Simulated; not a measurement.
# O, r2SCAN: a self-consistent calculation at fixed positions

Program: an electronic-structure code (development build), plane waves with its own PAW datasets. The system is an isolated atom, molecule or cluster in a periodic box.

## Input

Lengths are in Å, energies in eV and positions fractional. Keys for the starting density, mixing and convergence are left out.

```yaml
crystal:
  lattice:
    - [11.002279, 0.0, 0.0]
    - [0.0, 9.537631, 0.0]
    - [0.0, 0.0, 10.440314]
  atoms:
    - { symbol: O, position: [0.443083, 0.971624, 0.413766] }
kpoints:
  mp_grid: { grid: [1, 1, 1], shift: [0.0, 0.0, 0.0] }
magnetization:
  spin_polarized: false
scf:
  occupations: { method: fermi_dirac }
  lower_state_search: "off"
hamiltonian:
  pseudopotentials: { kind: paw }
  xc: r2scan
basis:
  ecutwfc: 500
```

## Result

- Free energy: -560.6442 eV per cell, -560.6442 eV per atom (its zero depends on the PAW datasets)
- Energy extrapolated to zero smearing: -560.4533 eV per cell
- Valence electrons: 6
- k-points at the start of the run: 1
- Spin: not polarised

Electrons near each atom are the smooth valence density's integral over a sphere (radii in Å: O 0.95). The spheres may overlap, only waves up to 11 Å⁻¹ are summed, and the values aren't ionic charges.

| Atom | Electrons |
|---|---|
| O 1 | 5.02 |

Long-wave Fourier components of the smooth valence density, as its integral over the cell times exp(-iG·r), in electrons:

| h k l | d, Å | Re | Im |
|---|---|---|---|
| 1 0 0 | 11.002 | -5.46 | -2.04 |
| 0 0 1 | 10.440 | -4.98 | -3.00 |
| 0 1 0 | 9.538 | 5.68 | 1.02 |
| 1 0 1 | 7.573 | 3.51 | 4.42 |
| 1 0 -1 | 7.573 | 5.55 | -1.03 |
| 1 1 0 | 7.207 | -4.82 | -2.86 |
| 1 -1 0 | 7.207 | -5.52 | -1.00 |
| 0 1 1 | 7.042 | -4.20 | -3.69 |
| 0 1 -1 | 7.042 | -5.23 | 1.99 |
| 1 1 1 | 5.931 | 2.57 | 4.79 |
| 1 1 -1 | 5.931 | 5.44 | -0.03 |
| 1 -1 1 | 5.931 | 4.08 | 3.59 |
| 1 -1 -1 | 5.931 | 5.08 | -1.93 |
| 2 0 0 | 5.501 | 4.04 | 3.51 |

This state isn't known to be the ground state.
